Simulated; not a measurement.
# CeSi6, a composed functional: a self-consistent calculation at fixed positions

Program: an electronic-structure code (development build), plane waves with its own PAW datasets. The cell is a known structure type with other elements put in, at an estimated volume. It was generated, and needn't be a real material.

## Input

Lengths are in Å, energies in eV and positions fractional. Keys for the starting density, mixing and convergence are left out.

```yaml
crystal:
  lattice:
    - [5.087083, 0.0, 0.0]
    - [0.0, 5.087083, 0.0]
    - [0.0, 0.0, 5.087083]
  atoms:
    - { symbol: Ce, position: [0.5, 0.5, 0.5] }
    - { symbol: Si, position: [0.0, 0.0, 0.2992] }
    - { symbol: Si, position: [0.0, 0.0, 0.7008] }
    - { symbol: Si, position: [0.2992, 0.0, 0.0] }
    - { symbol: Si, position: [0.7008, 0.0, 0.0] }
    - { symbol: Si, position: [0.0, 0.2992, 0.0] }
    - { symbol: Si, position: [0.0, 0.7008, 0.0] }
kpoints:
  mp_grid: { grid: [4, 4, 4], shift: [0.0, 0.0, 0.0] }
magnetization:
  spin_polarized: false
scf:
  occupations: { method: fermi_dirac }
  lower_state_search: standard
hamiltonian:
  pseudopotentials: { kind: paw }
  xc: { exchange: r2scan, correlation: pbe }
basis:
  ecutwfc: 500
```

## Result

- Free energy: -10413.0370 eV per cell, -1487.5767 eV per atom (its zero depends on the PAW datasets)
- Energy extrapolated to zero smearing: -10412.8556 eV per cell
- Valence electrons: 36
- k-points at the start of the run: 10
- Spin: not polarised

Electrons near each atom are the smooth valence density's integral over a sphere (radii in Å: Ce 1.40, Si 1.40). The spheres may overlap, only waves up to 11 Å⁻¹ are summed, and the values aren't ionic charges.

| Atom | Electrons |
|---|---|
| Ce 1 | 9.18 |
| Si 2 | 4.60 |
| Si 3 | 4.60 |
| Si 4 | 4.60 |
| Si 5 | 4.60 |
| Si 6 | 4.60 |
| Si 7 | 4.60 |

Long-wave Fourier components of the smooth valence density, as its integral over the cell times exp(-iG·r), in electrons:

| h k l | d, Å | Re | Im |
|---|---|---|---|
| 0 0 1 | 5.087 | 0.76 | 0.00 |
| 0 1 0 | 5.087 | 0.76 | 0.00 |
| 1 0 0 | 5.087 | 0.76 | 0.00 |
| 0 1 1 | 3.597 | 7.19 | 0.00 |
| 0 1 -1 | 3.597 | 7.19 | 0.00 |
| 1 0 1 | 3.597 | 7.19 | 0.00 |
| 1 0 -1 | 3.597 | 7.19 | 0.00 |
| 1 1 0 | 3.597 | 7.19 | 0.00 |
| 1 -1 0 | 3.597 | 7.19 | 0.00 |
| 1 1 1 | 2.937 | -6.13 | 0.00 |
| 1 1 -1 | 2.937 | -6.13 | 0.00 |
| 1 -1 1 | 2.937 | -6.13 | 0.00 |
| 1 -1 -1 | 2.937 | -6.13 | 0.00 |
| 0 0 2 | 2.543 | 5.02 | 0.00 |

This state isn't known to be the ground state.
